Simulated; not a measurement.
# PrB6, r2SCAN: a self-consistent calculation at fixed positions

Program: an electronic-structure code (development build), plane waves with its own PAW datasets. The cell is strained, with displaced atoms. It was generated, and needn't be a real material.

## Input

Lengths are in Å, energies in eV and positions fractional. Keys for the starting density, mixing and convergence are left out.

```yaml
crystal:
  lattice:
    - [4.121433, -0.00488, -0.030262]
    - [-0.00488, 4.262707, 0.030622]
    - [-0.030262, 0.030622, 4.19431]
  atoms:
    - { symbol: Pr, position: [0.043143, 0.981553, 0.990429] }
    - { symbol: B, position: [0.537981, 0.50222, 0.200846] }
    - { symbol: B, position: [0.527942, 0.479412, 0.785964] }
    - { symbol: B, position: [0.220614, 0.51967, 0.515962] }
    - { symbol: B, position: [0.78131, 0.47439, 0.517606] }
    - { symbol: B, position: [0.532727, 0.177751, 0.493176] }
    - { symbol: B, position: [0.516466, 0.808148, 0.494655] }
kpoints:
  mp_grid: { grid: [5, 4, 4], shift: [0.5, 0.5, 0.0] }
magnetization:
  spin_polarized: false
scf:
  occupations: { method: fermi_dirac, width: 0.0338 }
  lower_state_search: standard
hamiltonian:
  pseudopotentials: { kind: paw }
  xc: r2scan
basis:
  ecutwfc: 500
```

## Result

- Free energy: -7889.2670 eV per cell, -1127.0381 eV per atom (its zero depends on the PAW datasets)
- Energy extrapolated to zero smearing: -7889.2404 eV per cell
- Valence electrons: 31
- k-points at the start of the run: 40
- Spin: not polarised

Electrons near each atom are the smooth valence density's integral over a sphere (radii in Å: Pr 1.40, B 1.15). The spheres may overlap, only waves up to 11 Å⁻¹ are summed, and the values aren't ionic charges.

| Atom | Electrons |
|---|---|
| Pr 1 | 10.33 |
| B 2 | 3.42 |
| B 3 | 3.69 |
| B 4 | 3.34 |
| B 5 | 3.85 |
| B 6 | 3.58 |
| B 7 | 3.56 |

Long-wave Fourier components of the smooth valence density, as its integral over the cell times exp(-iG·r), in electrons:

| h k l | d, Å | Re | Im |
|---|---|---|---|
| 0 1 0 | 4.262 | 1.49 | 0.71 |
| 0 0 1 | 4.194 | 0.93 | 0.83 |
| 1 0 0 | 4.121 | 0.48 | -0.68 |
| 0 1 1 | 3.011 | 6.62 | 0.55 |
| 0 1 -1 | 2.968 | 6.15 | 0.68 |
| 1 -1 0 | 2.966 | 5.59 | -2.61 |
| 1 0 -1 | 2.961 | 6.56 | -2.21 |
| 1 1 0 | 2.959 | 7.01 | -1.21 |
| 1 0 1 | 2.918 | 6.71 | -1.33 |
| 1 -1 -1 | 2.445 | 5.58 | -2.00 |
| 1 1 -1 | 2.418 | 5.24 | -1.03 |
| 1 1 1 | 2.418 | 4.97 | -0.38 |
| 1 -1 1 | 2.398 | 5.72 | -1.50 |
| 0 2 0 | 2.131 | 4.63 | 0.82 |

This state isn't known to be the ground state.
